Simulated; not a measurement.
# CuO6TeBa2, r2SCAN +U: a self-consistent calculation at fixed positions

Program: an electronic-structure code (development build), plane waves with its own PAW datasets. The cell is a slab in vacuum. It was generated, and needn't be a real material.

## Input

Lengths are in Å, energies in eV and positions fractional. Keys for the starting density, mixing and convergence are left out.

```yaml
crystal:
  lattice:
    - [5.679493, 0.0, 0.0]
    - [-3.015256, -5.218777, 0.0]
    - [0.0, 0.0, 13.116011]
  atoms:
    - { symbol: Cu, position: [0.256688, 0.630861, 0.316043] }
    - { symbol: O, position: [0.272713, 0.198662, 0.047017] }
    - { symbol: O, position: [0.448148, 0.480089, 0.224299] }
    - { symbol: O, position: [0.926424, 0.480153, 0.217876] }
    - { symbol: O, position: [0.776139, 0.195627, 0.043849] }
    - { symbol: Te, position: [0.628701, 0.351277, 0.134089] }
    - { symbol: O, position: [0.764149, 0.65906, 0.054769] }
    - { symbol: O, position: [0.447516, 0.011266, 0.217321] }
    - { symbol: Ba, position: [0.27038, 0.702443, 0.048331] }
    - { symbol: Ba, position: [0.935316, 0.980259, 0.230475] }
kpoints:
  mp_grid: { grid: [4, 4, 1], shift: [0.0, 0.0, 0.0] }
magnetization:
  spin_polarized: true
scf:
  occupations: { method: gaussian, width: 0.0122 }
hamiltonian:
  pseudopotentials: { kind: paw }
  xc: r2scan
  hubbard:
    projectors: all-electron-ortho-atomic
    sites: [{ species: Cu, l: d, u_eff: 2.09 }]
basis:
  ecutwfc: 500
```

## Result

- Free energy: -28965.0468 eV per cell, -2896.5047 eV per atom (its zero depends on the PAW datasets)
- Energy extrapolated to zero smearing: -28965.0468 eV per cell
- Valence electrons: 91
- k-points at the start of the run: 10
- Spin: collinear
- Total spin moment of the cell: about 1.0 μB

Electrons near each atom are the smooth valence density's integral over a sphere (radii in Å: Cu 1.40, O 0.95, Te 1.40, Ba 1.40). The spheres may overlap, only waves up to 11 Å⁻¹ are summed, and the values aren't ionic charges. The spin moments are the program's own, from other spheres that don't overlap.

| Atom | Electrons | Spin moment, μB |
|---|---|---|
| Cu 1 | 18.19 | 0.02 |
| O 2 | 5.46 | 0.61 |
| O 3 | 5.70 | 0.08 |
| O 4 | 5.81 | 0.03 |
| O 5 | 5.62 | 0.20 |
| Te 6 | 15.12 | -0.01 |
| O 7 | 5.70 | 0.02 |
| O 8 | 5.64 | 0.00 |
| Ba 9 | 7.34 | 0.00 |
| Ba 10 | 7.32 | 0.00 |

Eigenvalues of the Hubbard occupation matrices (spin up; spin down):

- Cu 1 3d: 0.98 0.99 1.00 1.00 1.00; 0.98 0.98 0.99 1.00 1.00

Long-wave Fourier components of the smooth valence density, as its integral over the cell times exp(-iG·r), in electrons:

| h k l | d, Å | Re | Im |
|---|---|---|---|
| 0 0 1 | 13.116 | 33.3 | -63.5 |
| 0 0 2 | 6.558 | -16.7 | -23.1 |
| 0 1 0 | 5.219 | -19.5 | 1.77 |
| 1 -1 0 | 5.058 | -14.3 | -1.96 |
| 1 0 0 | 4.918 | -9.27 | -7.12 |
| 0 1 1 | 4.849 | 2.08 | 4.17 |
| 0 1 -1 | 4.849 | -4.86 | -27.4 |
| 1 -1 1 | 4.720 | 2.30 | -2.18 |
| 1 -1 -1 | 4.720 | 1.30 | -25.1 |
| 1 0 1 | 4.605 | -13.1 | 19.2 |
| 1 0 -1 | 4.605 | 2.15 | 5.36 |
| 0 0 3 | 4.372 | 8.80 | 0.48 |
| 0 1 2 | 4.084 | -10.2 | -7.12 |
| 0 1 -2 | 4.084 | 25.0 | -6.38 |

This state isn't known to be the ground state.
